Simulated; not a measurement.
# LaSi2Pd2, a composed functional: a self-consistent calculation at fixed positions

Program: an electronic-structure code (development build), plane waves with its own PAW datasets. The cell is a known structure type with other elements put in, then strained and with its atoms displaced. It was generated, and needn't be a real material.

## Input

Lengths are in Å, energies in eV and positions fractional. Keys for the starting density, mixing and convergence are left out.

```yaml
crystal:
  lattice:
    - [0.033904, 4.335847, -0.083741]
    - [4.263743, 0.033904, -0.039612]
    - [2.195313, 2.283155, -4.967542]
  atoms:
    - { symbol: La, position: [0.006705, 0.975994, 0.011833] }
    - { symbol: Si, position: [0.39786, 0.386769, 0.164038] }
    - { symbol: Si, position: [0.567661, 0.641917, 0.792918] }
    - { symbol: Pd, position: [0.769897, 0.26608, 0.497871] }
    - { symbol: Pd, position: [0.289704, 0.747438, 0.473035] }
kpoints:
  mp_grid: { grid: [5, 5, 4], shift: [0.0, 0.0, 0.0] }
magnetization:
  spin_polarized: false
scf:
  occupations: { method: fermi_dirac }
  lower_state_search: "off"
hamiltonian:
  pseudopotentials: { kind: paw }
  xc:
    exchange: { pbe: { weight: 1.0, kappa: 0.806, mu: 0.232 } }
    correlation: pbe
basis:
  ecutwfc: 420
```

## Result

- Free energy: -21504.6603 eV per cell, -4300.9321 eV per atom (its zero depends on the PAW datasets)
- Energy extrapolated to zero smearing: -21504.6262 eV per cell
- Valence electrons: 55
- k-points at the start of the run: 51
- Spin: not polarised

Electrons near each atom are the smooth valence density's integral over a sphere (radii in Å: La 1.40, Si 1.40, Pd 1.40). The spheres may overlap, only waves up to 11 Å⁻¹ are summed, and the values aren't ionic charges.

| Atom | Electrons |
|---|---|
| La 1 | 8.28 |
| Si 2 | 3.98 |
| Si 3 | 4.00 |
| Pd 4 | 17.36 |
| Pd 5 | 17.34 |

Long-wave Fourier components of the smooth valence density, as the integral over the cell of the density times exp(-iG·r), in electrons:

| h k l | d, Å | Re | Im |
|---|---|---|---|
| 0 0 1 | 4.902 | -20.8 | -3.03 |
| 1 0 1 | 4.022 | 2.33 | -1.47 |
| 0 1 1 | 3.936 | 5.95 | 0.48 |
| 1 0 0 | 3.907 | 0.76 | -0.32 |
| 0 1 0 | 3.883 | 1.42 | 1.19 |
| 1 1 1 | 3.062 | -17.0 | 3.79 |
| 1 -1 0 | 3.016 | -16.9 | 3.06 |
| 1 0 2 | 2.660 | 5.20 | -0.57 |
| 1 1 2 | 2.646 | 24.6 | -0.84 |
| 0 1 2 | 2.617 | -1.54 | -0.66 |
| 1 -1 1 | 2.585 | 23.5 | -1.78 |
| 0 1 -1 | 2.571 | 2.71 | 0.65 |
| 1 0 -1 | 2.562 | 5.59 | -0.69 |
| 1 -1 -1 | 2.553 | 22.8 | -4.89 |

This state isn't known to be the ground state.
